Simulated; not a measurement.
# B2Rh2Sr3, HSE06: a self-consistent calculation at fixed positions

Program: an electronic-structure code (development build), plane waves with its own PAW datasets. The cell is a known structure type with other elements put in, then strained and with its atoms displaced. It was generated, and needn't be a real material.

## Input

Lengths are in Å, energies in eV and positions fractional. Keys for the starting density, mixing and convergence are left out.

```yaml
crystal:
  lattice:
    - [-0.007606, -0.004607, 4.661612]
    - [3.923486, -0.002686, -0.006416]
    - [1.959279, 9.192641, -2.34308]
  atoms:
    - { symbol: B, position: [0.367191, 0.647037, 0.723791] }
    - { symbol: B, position: [0.632784, 0.356079, 0.290509] }
    - { symbol: Rh, position: [0.420403, 0.082141, 0.863932] }
    - { symbol: Rh, position: [0.57492, 0.926859, 0.133801] }
    - { symbol: Sr, position: [0.007744, 0.497793, 0.003615] }
    - { symbol: Sr, position: [0.195093, 0.81955, 0.367868] }
    - { symbol: Sr, position: [0.813375, 0.191092, 0.633138] }
kpoints:
  mp_grid: { grid: [3, 3, 1], shift: [0, 0, 0] }
magnetization:
  spin_polarized: false
scf:
  occupations: { method: fermi_dirac }
hamiltonian:
  pseudopotentials: { kind: paw }
  xc: hse06
basis:
  ecutwfc: 420
```

## Result

The hybrid ran on the mesh above. Its free energy and density were then corrected to a 4×5×2 mesh, by adding the change that a PBE run showed between the two meshes.

- Free energy: -23760.8135 eV per cell, -3394.4019 eV per atom (its zero depends on the PAW datasets)
- Valence electrons: 70
- k-points at the start of the run: 5
- Spin: not polarised

Electrons near each atom are the smooth valence density's integral over a sphere (radii in Å: B 1.15, Rh 1.40, Sr 1.40). The spheres may overlap, only waves up to 11 Å⁻¹ are summed, and the values aren't ionic charges.

| Atom | Electrons |
|---|---|
| B 1 | 2.32 |
| B 2 | 2.27 |
| Rh 3 | 16.26 |
| Rh 4 | 16.22 |
| Sr 5 | 8.02 |
| Sr 6 | 8.04 |
| Sr 7 | 8.03 |

Long-wave Fourier components of the smooth valence density, as its integral over the cell times exp(-iG·r), in electrons:

| h k l | d, Å | Re | Im |
|---|---|---|---|
| 0 0 1 | 9.192 | 17.2 | 0.03 |
| 0 0 2 | 4.596 | -2.06 | 0.02 |
| 1 0 -1 | 4.521 | -15.7 | -0.63 |
| 1 0 0 | 4.516 | -15.8 | -0.82 |
| 0 1 0 | 3.838 | 19.0 | -0.87 |
| 0 1 1 | 3.836 | 20.5 | -0.49 |
| 1 0 -2 | 3.714 | -10.7 | 0.50 |
| 1 0 1 | 3.707 | -7.57 | -0.34 |
| 0 1 -1 | 3.306 | -6.79 | 0.02 |
| 0 1 2 | 3.302 | -4.06 | 0.16 |
| 0 0 3 | 3.064 | -4.06 | -1.04 |
| 1 -1 -1 | 3.007 | -14.0 | -0.34 |
| 1 1 0 | 2.997 | -14.2 | -0.12 |
| 1 0 -3 | 2.890 | 22.0 | -0.08 |

This state isn't known to be the ground state.
